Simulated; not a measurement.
# SrO3Co, a composed functional: a self-consistent calculation at fixed positions

Program: an electronic-structure code (development build), plane waves with its own PAW datasets. The cell is a crystal's, with a point defect. It was generated, and needn't be a real material.

## Input

Lengths are in Å, energies in eV and positions fractional. Keys for the starting density, mixing and convergence are left out.

```yaml
crystal:
  lattice:
    - [2.399034, 2.481208, 0.019149]
    - [2.312823, -2.397062, -0.033527]
    - [1.523152, -0.088405, -10.687607]
  atoms:
    - { symbol: Sr, position: [0.566479, 0.558527, 0.272179] }
    - { symbol: O, position: [0.001507, 0.006272, 0.655555] }
    - { symbol: O, position: [0.997824, 0.988583, 0.341909] }
    - { symbol: Co, position: [0.005799, 0.003778, 0.504092] }
    - { symbol: O, position: [0.497078, 0.500894, 0.500632] }
kpoints:
  mp_grid: { grid: [5, 5, 2], shift: [0.5, 0.0, 0.0] }
magnetization:
  spin_polarized: false
scf:
  occupations: { method: fermi_dirac }
  lower_state_search: "off"
hamiltonian:
  pseudopotentials: { kind: paw }
  xc:
    exchange: { pbe: { weight: 1.0, kappa: 0.551, mu: 0.2434 } }
    correlation: lda
basis:
  ecutwfc: 420
```

## Result

- Free energy: -10477.0651 eV per cell, -2095.4130 eV per atom (its zero depends on the PAW datasets)
- Energy extrapolated to zero smearing: -10476.9372 eV per cell
- Valence electrons: 45
- k-points at the start of the run: 26
- Spin: not polarised

Electrons near each atom are the smooth valence density's integral over a sphere (radii in Å: Sr 1.40, O 0.95, Co 1.39). The spheres may overlap, only waves up to 11 Å⁻¹ are summed, and the values aren't ionic charges.

| Atom | Electrons |
|---|---|
| Sr 1 | 8.20 |
| O 2 | 5.47 |
| O 3 | 5.77 |
| Co 4 | 17.54 |
| O 5 | 5.43 |

Long-wave Fourier components of the smooth valence density, as the integral over the cell of the density times exp(-iG·r), in electrons:

| h k l | d, Å | Re | Im |
|---|---|---|---|
| 0 0 1 | 10.681 | -30.3 | -8.55 |
| 0 0 2 | 5.340 | 8.97 | 1.44 |
| 0 0 3 | 3.560 | -6.24 | 6.50 |
| 1 0 0 | 3.435 | 13.0 | 1.63 |
| 1 0 1 | 3.361 | -10.6 | 5.11 |
| 0 1 0 | 3.306 | 12.8 | 1.73 |
| 0 1 1 | 3.268 | -10.4 | 4.77 |
| 1 0 -1 | 3.186 | -14.7 | -4.33 |
| 0 1 -1 | 3.058 | -14.5 | -4.54 |
| 1 0 2 | 3.017 | 7.93 | -4.02 |
| 0 1 2 | 2.971 | 7.66 | -3.59 |
| 1 0 -2 | 2.776 | 8.70 | -0.69 |
| 0 1 -2 | 2.674 | 8.83 | -0.25 |
| 0 0 4 | 2.670 | 13.6 | -3.69 |

This state isn't known to be the ground state. Spin polarisation was switched off, and a magnetic state may lie much lower.
